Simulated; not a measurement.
# FeNa2H6SnCo2Nb, r2SCAN +U: a self-consistent calculation at fixed positions

Program: an electronic-structure code (development build), plane waves with its own PAW datasets. The cell is a stack of two films. It was generated, and needn't be a real material.

## Input

Lengths are in Å, energies in eV and positions fractional. Keys for the starting density, mixing and convergence are left out.

```yaml
crystal:
  lattice:
    - [4.6898, -0.034781, -0.022187]
    - [0.034781, -4.702373, 0.028168]
    - [-0.034514, -0.043818, 7.460828]
  atoms:
    - { symbol: Fe, position: [0.420814, 0.687938, 0.121372] }
    - { symbol: Na, position: [0.413973, 0.190491, 0.403524] }
    - { symbol: Na, position: [0.918573, 0.692437, 0.403719] }
    - { symbol: H, position: [0.199846, 0.911702, 0.124779] }
    - { symbol: H, position: [0.643492, 0.909442, 0.125623] }
    - { symbol: H, position: [0.640701, 0.459591, 0.127849] }
    - { symbol: H, position: [0.192927, 0.464758, 0.121859] }
    - { symbol: H, position: [0.424006, 0.689494, 0.372527] }
    - { symbol: H, position: [0.914852, 0.191072, 0.430825] }
    - { symbol: Sn, position: [0.949033, 0.746961, 0.707998] }
    - { symbol: Co, position: [0.443149, 0.745457, 0.891678] }
    - { symbol: Co, position: [0.946815, 0.248244, 0.893537] }
    - { symbol: Nb, position: [0.438924, 0.244253, 0.704769] }
kpoints:
  mp_grid: { grid: [4, 4, 3], shift: [0.5, 0.5, 0.5] }
magnetization:
  spin_polarized: false
scf:
  occupations: { method: fermi_dirac }
  lower_state_search: "off"
hamiltonian:
  pseudopotentials: { kind: paw }
  xc: r2scan
  hubbard:
    projectors: all-electron-ortho-atomic
    sites:
      - { species: Co, l: d, u_eff: 3.66 }
      - { species: Fe, l: d, u_eff: 4.22 }
      - { species: Nb, l: d, u_eff: 2.72 }
basis:
  ecutwfc: 500
```

## Result

- Free energy: -28400.5178 eV per cell, -2184.6552 eV per atom (its zero depends on the PAW datasets)
- Energy extrapolated to zero smearing: -28400.4408 eV per cell
- Valence electrons: 101
- k-points at the start of the run: 24
- Spin: not polarised

Electrons near each atom are the smooth valence density's integral over a sphere (radii in Å: Fe 1.40, Na 1.40, H 0.66, Sn 1.40, Co 1.39, Nb 1.40). The spheres may overlap, only waves up to 11 Å⁻¹ are summed, and the values aren't ionic charges.

| Atom | Electrons |
|---|---|
| Fe 1 | 18.00 |
| Na 2 | 8.49 |
| Na 3 | 8.53 |
| H 4 | 0.71 |
| H 5 | 0.70 |
| H 6 | 0.70 |
| H 7 | 0.70 |
| H 8 | 0.63 |
| H 9 | 0.58 |
| Sn 10 | 12.34 |
| Co 11 | 17.96 |
| Co 12 | 16.19 |
| Nb 13 | 11.11 |

Eigenvalues of the Hubbard occupation matrices (for one spin):

- Fe 1 3d: 0.53 0.59 0.63 0.78 0.98
- Co 11 3d: 0.58 0.69 0.84 0.90 0.96
- Co 12 3d: 0.21 0.83 0.93 0.96 0.97
- Nb 13 4d: 0.12 0.22 0.45 0.66 0.71

Long-wave Fourier components of the smooth valence density, as its integral over the cell times exp(-iG·r), in electrons:

| h k l | d, Å | Re | Im |
|---|---|---|---|
| 0 0 1 | 7.460 | 17.0 | 19.4 |
| 0 1 0 | 4.702 | -5.52 | 14.7 |
| 1 0 0 | 4.689 | -11.1 | -7.51 |
| 0 1 1 | 3.999 | 3.47 | 12.6 |
| 1 0 -1 | 3.987 | -4.81 | -14.8 |
| 0 1 -1 | 3.956 | -11.6 | 5.37 |
| 1 0 1 | 3.953 | -13.5 | 4.98 |
| 0 0 2 | 3.730 | -3.35 | 16.6 |
| 1 1 0 | 3.345 | 3.34 | -9.67 |
| 1 -1 0 | 3.296 | -2.73 | 9.61 |
| 1 1 1 | 3.054 | 23.2 | -34.2 |
| 1 1 -1 | 3.050 | 22.1 | -33.0 |
| 1 -1 -1 | 3.032 | -9.92 | 41.1 |
| 1 -1 1 | 2.998 | -10.2 | 39.4 |

This state isn't known to be the ground state.
